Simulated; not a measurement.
# InAg2Y, r2SCAN: a self-consistent calculation at fixed positions

Program: an electronic-structure code (development build), plane waves with its own PAW datasets. The cell is a known structure type with other elements put in, at an estimated volume. It was generated, and needn't be a real material.

## Input

Lengths are in Å, energies in eV and positions fractional. Keys for the starting density, mixing and convergence are left out.

```yaml
crystal:
  lattice:
    - [0.0, 3.421285, 3.421285]
    - [3.421285, 0.0, 3.421285]
    - [3.421285, 3.421285, 0.0]
  atoms:
    - { symbol: In, position: [0.0, 0.0, 0.0] }
    - { symbol: Ag, position: [0.25, 0.25, 0.25] }
    - { symbol: Ag, position: [0.75, 0.75, 0.75] }
    - { symbol: "Y", position: [0.5, 0.5, 0.5] }
kpoints:
  mp_grid: { grid: [5, 5, 5], shift: [0.0, 0.0, 0.0] }
magnetization:
  spin_polarized: false
scf:
  occupations: { method: fermi_dirac }
  lower_state_search: "off"
hamiltonian:
  pseudopotentials: { kind: paw }
  xc: r2scan
basis:
  ecutwfc: 500
```

## Result

- Free energy: -24681.0570 eV per cell, -6170.2643 eV per atom (its zero depends on the PAW datasets)
- Energy extrapolated to zero smearing: -24681.0345 eV per cell
- Valence electrons: 62
- k-points at the start of the run: 10
- Spin: not polarised

Electrons near each atom are the smooth valence density's integral over a sphere (radii in Å: In 1.40, Ag 1.40, Y 1.40). The spheres may overlap, only waves up to 11 Å⁻¹ are summed, and the values aren't ionic charges.

| Atom | Electrons |
|---|---|
| In 1 | 11.55 |
| Ag 2 | 18.21 |
| Ag 3 | 18.21 |
| Y 4 | 8.92 |

Long-wave Fourier components of the smooth valence density, as the integral over the cell of the density times exp(-iG·r), in electrons:

| h k l | d, Å | Re | Im |
|---|---|---|---|
| 0 1 0 | 3.951 | 2.47 | 0.00 |
| 1 0 0 | 3.951 | 2.47 | 0.00 |
| 0 0 1 | 3.951 | 2.47 | 0.00 |
| 1 1 1 | 3.951 | 2.47 | 0.00 |
| 0 1 1 | 3.421 | -13.2 | 0.00 |
| 1 0 1 | 3.421 | -13.2 | 0.00 |
| 1 1 0 | 3.421 | -13.2 | 0.00 |
| 1 -1 0 | 2.419 | 30.9 | 0.00 |
| 0 1 -1 | 2.419 | 30.9 | 0.00 |
| 1 0 -1 | 2.419 | 30.9 | 0.00 |
| 1 2 1 | 2.419 | 30.9 | 0.00 |
| 2 1 1 | 2.419 | 30.9 | 0.00 |
| 1 1 2 | 2.419 | 30.9 | 0.00 |
| 0 1 2 | 2.063 | 1.91 | 0.00 |

This state isn't known to be the ground state.
